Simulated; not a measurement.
# NaO2Rh, r2SCANh: a self-consistent calculation at fixed positions

Program: an electronic-structure code (development build), plane waves with its own PAW datasets. The cell matches entry 1540092 of the Crystallography Open Database, at 0.982 times its volume per atom.

## Input

Lengths are in Å, energies in eV and positions fractional. Keys for the starting density, mixing and convergence are left out.

```yaml
crystal:
  lattice:
    - [3.078723, 0.0, 0.0]
    - [-1.539362, 2.666255, 0.0]
    - [0.0, -1.7775, 5.145119]
  atoms:
    - { symbol: Na, position: [0.0, 0.0, 0.0] }
    - { symbol: O, position: [0.234, 0.468, 0.702] }
    - { symbol: O, position: [0.766, 0.532, 0.298] }
    - { symbol: Rh, position: [0.5, 0.0, 0.5], spin: 1.0 }
kpoints:
  mp_grid: { grid: [4, 4, 2], shift: [0, 0, 0] }
magnetization:
  spin_polarized: true
scf:
  occupations: { method: cold, width: 0.0366 }
hamiltonian:
  pseudopotentials: { kind: paw }
  xc: r2scanh
basis:
  ecutwfc: 500
```

## Result

The hybrid ran on the mesh above. Its free energy and density were then corrected to a 7×7×4 mesh, by adding the change that an r2SCAN run showed between the two meshes.

- Free energy: -9040.2898 eV per cell, -2260.0724 eV per atom (its zero depends on the PAW datasets)
- Valence electrons: 38
- k-points at the start of the run: 14
- Spin: collinear, with every site's spin moment under 0.01 μB

Electrons near each atom are the smooth valence density's integral over a sphere (radii in Å: Na 1.40, O 0.95, Rh 1.40). The spheres may overlap, only waves up to 11 Å⁻¹ are summed, and the values aren't ionic charges.

| Atom | Electrons |
|---|---|
| Na 1 | 8.54 |
| O 2 | 5.74 |
| O 3 | 5.74 |
| Rh 4 | 16.64 |

Long-wave Fourier components of the smooth valence density, as its integral over the cell times exp(-iG·r), in electrons:

| h k l | d, Å | Re | Im |
|---|---|---|---|
| 0 0 1 | 5.145 | -9.56 | 0.00 |
| 1 0 0 | 2.627 | -2.34 | 0.00 |
| 1 -1 0 | 2.627 | -2.34 | 0.00 |
| 0 1 -1 | 2.627 | -2.34 | 0.00 |
| 0 0 2 | 2.573 | 8.76 | 0.00 |
| 0 1 0 | 2.520 | 7.49 | 0.00 |
| 1 0 -1 | 2.520 | 7.49 | 0.00 |
| 1 -1 1 | 2.520 | 7.49 | 0.00 |
| 1 0 1 | 2.194 | 19.6 | 0.00 |
| 0 1 -2 | 2.194 | 19.6 | 0.00 |
| 1 -1 -1 | 2.194 | 19.6 | 0.00 |
| 1 0 -2 | 2.018 | 1.44 | 0.00 |
| 1 -1 2 | 2.018 | 1.44 | 0.00 |
| 0 1 1 | 2.018 | 1.44 | 0.00 |

This state isn't known to be the ground state.
